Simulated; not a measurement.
# Cu2Te4Ga2, PBE +U with spin-orbit coupling: a self-consistent calculation at fixed positions

Program: an electronic-structure code (development build), plane waves with its own PAW datasets. The cell is strained, with displaced atoms. It was generated, and needn't be a real material.

## Input

Lengths are in Å, energies in eV and positions fractional. Keys for the starting density, mixing and convergence are left out.

```yaml
crystal:
  lattice:
    - [0.0115, 5.982042, -0.04319]
    - [5.877926, 0.0115, 0.032338]
    - [2.912586, 3.03968, -5.926297]
  atoms:
    - { symbol: Cu, position: [0.009127, 0.000804, 0.998899], spin: 1, spin_axis: [0.40067, 0.41815, -0.81524] }
    - { symbol: Cu, position: [0.744847, 0.24466, 0.509892], spin: 1, spin_axis: [0.40067, 0.41815, -0.81524] }
    - { symbol: Te, position: [0.386539, 0.385414, 0.741189] }
    - { symbol: Te, position: [0.619168, 0.124116, 0.251717] }
    - { symbol: Te, position: [0.873615, 0.879228, 0.752133] }
    - { symbol: Te, position: [0.129122, 0.64279, 0.244463] }
    - { symbol: Ga, position: [0.507762, 0.49217, 0.000679] }
    - { symbol: Ga, position: [0.261333, 0.761166, 0.487643] }
kpoints:
  mp_grid: { grid: [4, 4, 3], shift: [0.5, 0.0, 0.5] }
magnetization:
  noncollinear: true
  spin_orbit: true
scf:
  occupations: { method: fermi_dirac }
hamiltonian:
  pseudopotentials: { kind: paw_fr }
  xc: pbe
  hubbard:
    projectors: all-electron-ortho-atomic
    sites: [{ species: Cu, l: d, u_eff: 2.83 }]
basis:
  ecutwfc: 420
```

## Result

- Free energy: -48749.2449 eV per cell, -6093.6556 eV per atom (its zero depends on the PAW datasets)
- Energy extrapolated to zero smearing: -48749.2445 eV per cell
- Valence electrons: 128
- k-points at the start of the run: 48
- Spin: spinor wavefunctions, with every site's spin moment under 0.01 μB

Electrons near each atom are the smooth valence density's integral over a sphere (radii in Å: Cu 1.40, Te 1.40, Ga 1.40). The spheres may overlap, only waves up to 11 Å⁻¹ are summed, and the values aren't ionic charges.

| Atom | Electrons |
|---|---|
| Cu 1 | 18.67 |
| Cu 2 | 18.66 |
| Te 3 | 14.32 |
| Te 4 | 14.35 |
| Te 5 | 14.32 |
| Te 6 | 14.31 |
| Ga 7 | 12.22 |
| Ga 8 | 12.28 |

Eigenvalues of the Hubbard occupation matrices (spin and orbital together):

- Cu 1 3d: 0.98 0.98 0.99 0.99 0.99 0.99 0.99 0.99 0.99 0.99
- Cu 2 3d: 0.98 0.98 0.99 0.99 0.99 0.99 0.99 0.99 0.99 0.99

Long-wave Fourier components of the smooth valence density, as the integral over the cell of the density times exp(-iG·r), in electrons:

| h k l | d, Å | Re | Im |
|---|---|---|---|
| 0 0 1 | 5.920 | -0.18 | 0.28 |
| 1 0 1 | 5.370 | 5.18 | -6.29 |
| 1 0 0 | 5.308 | 3.38 | 5.81 |
| 0 1 0 | 5.288 | 8.23 | -5.29 |
| 0 1 1 | 5.242 | 7.57 | 5.16 |
| 1 1 1 | 4.201 | -0.03 | 0.15 |
| 1 -1 0 | 4.184 | -0.04 | -2.91 |
| 1 -1 1 | 3.446 | 48.0 | 40.0 |
| 1 1 2 | 3.430 | 48.9 | -43.4 |
| 1 1 0 | 3.422 | 52.6 | 40.2 |
| 1 -1 -1 | 3.388 | 50.7 | -43.0 |
| 1 0 2 | 3.316 | 7.36 | 5.79 |
| 0 1 -1 | 3.293 | 2.65 | 7.05 |
| 1 0 -1 | 3.272 | 10.4 | -6.09 |

This state isn't known to be the ground state.
